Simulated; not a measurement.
# O8Dy2Cr2, PBE: a self-consistent calculation at fixed positions

Program: an electronic-structure code (development build), plane waves with its own PAW datasets. The cell is strained, with displaced atoms. It was generated, and needn't be a real material.

## Input

Lengths are in Å, energies in eV and positions fractional. Keys for the starting density, mixing and convergence are left out.

```yaml
crystal:
  lattice:
    - [-3.62538, 3.67827, 3.065072]
    - [3.724773, -3.662143, 3.160511]
    - [3.548771, 3.584899, -3.046768]
  atoms:
    - { symbol: O, position: [0.787352, 0.328931, 0.046977] }
    - { symbol: O, position: [0.798675, 0.733093, 0.466626] }
    - { symbol: O, position: [0.213975, 0.262814, 0.561091] }
    - { symbol: O, position: [0.227145, 0.655771, 0.940228] }
    - { symbol: Dy, position: [0.133065, 0.870664, 0.243727] }
    - { symbol: Dy, position: [0.871232, 0.15626, 0.760713] }
    - { symbol: O, position: [0.639445, 0.200086, 0.437754] }
    - { symbol: O, position: [0.262034, 0.204, 0.050872] }
    - { symbol: O, position: [0.359136, 0.808359, 0.537349] }
    - { symbol: O, position: [0.768951, 0.819402, 0.95966] }
    - { symbol: Cr, position: [0.636567, 0.377781, 0.251402] }
    - { symbol: Cr, position: [0.356909, 0.607581, 0.729293] }
kpoints:
  mp_grid: { grid: [4, 4, 4], shift: [0.0, 0.5, 0.5] }
magnetization:
  spin_polarized: false
scf:
  occupations: { method: fermi_dirac }
  lower_state_search: "off"
hamiltonian:
  pseudopotentials: { kind: paw }
  xc: pbe
basis:
  ecutwfc: 420
```

## Result

- Free energy: -32506.5281 eV per cell, -2708.8773 eV per atom (its zero depends on the PAW datasets)
- Energy extrapolated to zero smearing: -32505.7466 eV per cell
- Valence electrons: 116
- k-points at the start of the run: 32
- Spin: not polarised

Electrons near each atom are the smooth valence density's integral over a sphere (radii in Å: O 0.95, Dy 1.40, Cr 1.40). The spheres may overlap, only waves up to 11 Å⁻¹ are summed, and the values aren't ionic charges.

| Atom | Electrons |
|---|---|
| O 1 | 5.73 |
| O 2 | 5.58 |
| O 3 | 5.66 |
| O 4 | 5.72 |
| Dy 5 | 17.98 |
| Dy 6 | 18.03 |
| O 7 | 5.69 |
| O 8 | 5.59 |
| O 9 | 5.63 |
| O 10 | 5.55 |
| Cr 11 | 15.24 |
| Cr 12 | 15.08 |

Long-wave Fourier components of the smooth valence density, as the integral over the cell of the density times exp(-iG·r), in electrons:

| h k l | d, Å | Re | Im |
|---|---|---|---|
| 1 -1 0 | 5.193 | -5.48 | -0.47 |
| 0 0 1 | 5.084 | 0.17 | 0.05 |
| 0 1 0 | 4.803 | 3.70 | -3.08 |
| 1 0 0 | 4.739 | 5.41 | -0.81 |
| 0 1 -1 | 4.712 | -5.76 | 0.94 |
| 1 0 -1 | 4.655 | 7.96 | 0.07 |
| 1 -1 -1 | 3.635 | 52.4 | 1.00 |
| 1 -1 1 | 3.631 | -52.2 | -0.03 |
| 1 1 -1 | 3.112 | 3.61 | 1.94 |
| 1 -2 0 | 2.932 | -0.27 | -4.69 |
| 1 -2 1 | 2.910 | 9.50 | -3.08 |
| 0 1 1 | 2.898 | 1.13 | -4.36 |
| 2 -1 0 | 2.888 | 5.12 | -1.29 |
| 1 0 1 | 2.883 | 7.11 | 2.57 |

This state isn't known to be the ground state. Spin polarisation was switched off, and a magnetic state may lie much lower.
